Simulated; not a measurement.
# CaMg2Sb2, a composed functional: a self-consistent calculation at fixed positions

Program: an electronic-structure code (development build), plane waves with its own PAW datasets. The cell is a known structure type with other elements put in, at an estimated volume, with no exact symmetry. It was generated, and needn't be a real material.

## Input

Lengths are in Å, energies in eV and positions fractional. Keys for the starting density, mixing and convergence are left out.

```yaml
crystal:
  lattice:
    - [4.67432547, 0.00032942, 0.04201281]
    - [-2.3368771, 3.99548432, -0.01636961]
    - [0.06833874, 0.00870929, 7.5990236]
  atoms:
    - { symbol: Ca, position: [0.982777, 0.988838, 0.001507] }
    - { symbol: Mg, position: [0.306036, 0.668412, 0.61877] }
    - { symbol: Mg, position: [0.638486, 0.345678, 0.384801] }
    - { symbol: Sb, position: [0.372939, 0.670877, 0.245643] }
    - { symbol: Sb, position: [0.665213, 0.346504, 0.778255] }
kpoints:
  mp_grid: { grid: [5, 5, 3], shift: [0.5, 0.5, 0.0] }
magnetization:
  spin_polarized: false
scf:
  occupations: { method: fermi_dirac }
  lower_state_search: "off"
hamiltonian:
  pseudopotentials: { kind: paw }
  xc: { exchange: pbe, correlation: vwn5 }
basis:
  ecutwfc: 420
```

## Result

- Free energy: -18800.8144 eV per cell, -3760.1629 eV per atom (its zero depends on the PAW datasets)
- Energy extrapolated to zero smearing: -18800.8144 eV per cell
- Valence electrons: 60
- k-points at the start of the run: 38
- Spin: not polarised

Electrons near each atom are the smooth valence density's integral over a sphere (radii in Å: Ca 1.40, Mg 1.40, Sb 1.40). The spheres may overlap, only waves up to 11 Å⁻¹ are summed, and the values aren't ionic charges.

| Atom | Electrons |
|---|---|
| Ca 1 | 8.42 |
| Mg 2 | 8.88 |
| Mg 3 | 8.93 |
| Sb 4 | 13.36 |
| Sb 5 | 13.32 |

Long-wave Fourier components of the smooth valence density, as the integral over the cell of the density times exp(-iG·r), in electrons:

| h k l | d, Å | Re | Im |
|---|---|---|---|
| 0 0 1 | 7.598 | -2.09 | -0.13 |
| 1 0 0 | 4.035 | -14.4 | 1.00 |
| 1 -1 0 | 4.034 | -8.32 | -0.80 |
| 0 1 0 | 3.996 | -13.1 | 1.50 |
| 0 0 2 | 3.799 | -12.5 | 2.99 |
| 1 0 1 | 3.588 | 3.49 | 6.41 |
| 1 -1 1 | 3.584 | 21.0 | -3.17 |
| 1 -1 -1 | 3.542 | 0.49 | 3.36 |
| 0 1 1 | 3.540 | 19.7 | -1.56 |
| 1 0 -1 | 3.539 | 18.1 | -0.51 |
| 0 1 -1 | 3.533 | 2.54 | -0.35 |
| 1 0 2 | 2.789 | -0.08 | -3.38 |
| 1 -1 2 | 2.786 | 25.2 | 0.42 |
| 0 1 2 | 2.756 | 27.0 | -2.77 |

This state isn't known to be the ground state.
